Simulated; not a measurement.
# AgGaLi2, PBE: a self-consistent calculation at fixed positions

Program: an electronic-structure code (development build), plane waves with its own PAW datasets. The cell is a known structure type with other elements put in, at an estimated volume. It was generated, and needn't be a real material.

## Input

Lengths are in Å, energies in eV and positions fractional. Keys for the starting density, mixing and convergence are left out.

```yaml
crystal:
  lattice:
    - [0.0, 3.13439, 3.13439]
    - [3.13439, 0.0, 3.13439]
    - [3.13439, 3.13439, 0.0]
  atoms:
    - { symbol: Ag, position: [0.75, 0.75, 0.75] }
    - { symbol: Ga, position: [0.0, 0.0, 0.0] }
    - { symbol: Li, position: [0.25, 0.25, 0.25] }
    - { symbol: Li, position: [0.5, 0.5, 0.5] }
kpoints:
  mp_grid: { grid: [5, 5, 5], shift: [0.0, 0.0, 0.0] }
magnetization:
  spin_polarized: false
scf:
  occupations: { method: methfessel_paxton, width: 0.0282 }
  lower_state_search: "off"
hamiltonian:
  pseudopotentials: { kind: paw }
  xc: pbe
basis:
  ecutwfc: 420
```

## Result

- Free energy: -11784.1200 eV per cell, -2946.0300 eV per atom (its zero depends on the PAW datasets)
- Energy extrapolated to zero smearing: -11784.1198 eV per cell
- Valence electrons: 38
- k-points at the start of the run: 10
- Spin: not polarised

Electrons near each atom are the smooth valence density's integral over a sphere (radii in Å: Ag 1.40, Ga 1.40, Li 1.40). The spheres may overlap, only waves up to 11 Å⁻¹ are summed, and the values aren't ionic charges.

| Atom | Electrons |
|---|---|
| Ag 1 | 18.17 |
| Ga 2 | 12.03 |
| Li 3 | 2.79 |
| Li 4 | 2.89 |

Long-wave Fourier components of the smooth valence density, as its integral over the cell times exp(-iG·r), in electrons:

| h k l | d, Å | Re | Im |
|---|---|---|---|
| 0 0 1 | 3.619 | 7.90 | 12.1 |
| 0 1 0 | 3.619 | 7.90 | 12.1 |
| 1 0 0 | 3.619 | 7.90 | 12.1 |
| 1 1 1 | 3.619 | 7.90 | -12.1 |
| 0 1 1 | 3.134 | -3.71 | 0.00 |
| 1 0 1 | 3.134 | -3.71 | 0.00 |
| 1 1 0 | 3.134 | -3.71 | 0.00 |
| 1 2 1 | 2.216 | 20.0 | 0.00 |
| 2 1 1 | 2.216 | 20.0 | 0.00 |
| 0 1 -1 | 2.216 | 20.0 | 0.00 |
| 1 0 -1 | 2.216 | 20.0 | 0.00 |
| 1 1 2 | 2.216 | 20.0 | 0.00 |
| 1 -1 0 | 2.216 | 20.0 | 0.00 |
| 0 1 2 | 1.890 | 5.16 | -6.21 |

This state isn't known to be the ground state.
